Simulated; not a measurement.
# ZnCa2N2, a composed functional: a self-consistent calculation at fixed positions

Program: an electronic-structure code (development build), plane waves with its own PAW datasets. The cell is strained, with displaced atoms. It was generated, and needn't be a real material.

## Input

Lengths are in Å, energies in eV and positions fractional. Keys for the starting density, mixing and convergence are left out.

```yaml
crystal:
  lattice:
    - [0.000247, 3.597309, 9.5e-05]
    - [3.595135, 0.000247, -0.000327]
    - [1.798268, 1.798611, -6.357339]
  atoms:
    - { symbol: Zn, position: [0.009989, 0.971562, 0.996727] }
    - { symbol: Ca, position: [0.371544, 0.324685, 0.321376] }
    - { symbol: Ca, position: [0.669784, 0.661682, 0.67229] }
    - { symbol: "N", position: [0.122517, 0.156287, 0.71292] }
    - { symbol: "N", position: [0.818577, 0.856082, 0.303609] }
kpoints:
  mp_grid: { grid: [5, 5, 3], shift: [0.0, 0.0, 0.5] }
magnetization:
  spin_polarized: false
scf:
  occupations: { method: fermi_dirac, width: 0.0185 }
  lower_state_search: "off"
hamiltonian:
  pseudopotentials: { kind: paw }
  xc: { exchange: r2scan, correlation: pbesol }
basis:
  ecutwfc: 500
```

## Result

- Free energy: -7756.8886 eV per cell, -1551.3777 eV per atom (its zero depends on the PAW datasets)
- Energy extrapolated to zero smearing: -7756.8886 eV per cell
- Valence electrons: 42
- k-points at the start of the run: 38
- Spin: not polarised

Electrons near each atom are the smooth valence density's integral over a sphere (radii in Å: Zn 1.40, Ca 1.40, N 1.02). The spheres may overlap, only waves up to 11 Å⁻¹ are summed, and the values aren't ionic charges.

| Atom | Electrons |
|---|---|
| Zn 1 | 11.81 |
| Ca 2 | 8.57 |
| Ca 3 | 8.57 |
| N 4 | 4.85 |
| N 5 | 4.81 |

Long-wave Fourier components of the smooth valence density, as the integral over the cell of the density times exp(-iG·r), in electrons:

| h k l | d, Å | Re | Im |
|---|---|---|---|
| 0 0 1 | 6.357 | 0.44 | 0.21 |
| 1 0 0 | 3.462 | 6.18 | 1.26 |
| 1 0 1 | 3.461 | 8.31 | 0.89 |
| 0 1 1 | 3.460 | 6.75 | 0.90 |
| 0 1 0 | 3.459 | 7.43 | 1.17 |
| 0 0 2 | 3.179 | -4.89 | 0.78 |
| 1 0 -1 | 2.743 | 12.2 | -3.64 |
| 1 0 2 | 2.743 | 12.4 | -1.60 |
| 0 1 2 | 2.742 | 12.2 | 3.46 |
| 0 1 -1 | 2.741 | 12.2 | 1.42 |
| 1 1 1 | 2.543 | 23.0 | 0.96 |
| 1 -1 0 | 2.543 | 22.6 | -2.13 |
| 1 1 2 | 2.361 | 1.43 | 1.28 |
| 1 1 0 | 2.361 | 1.74 | 0.89 |

This state isn't known to be the ground state.
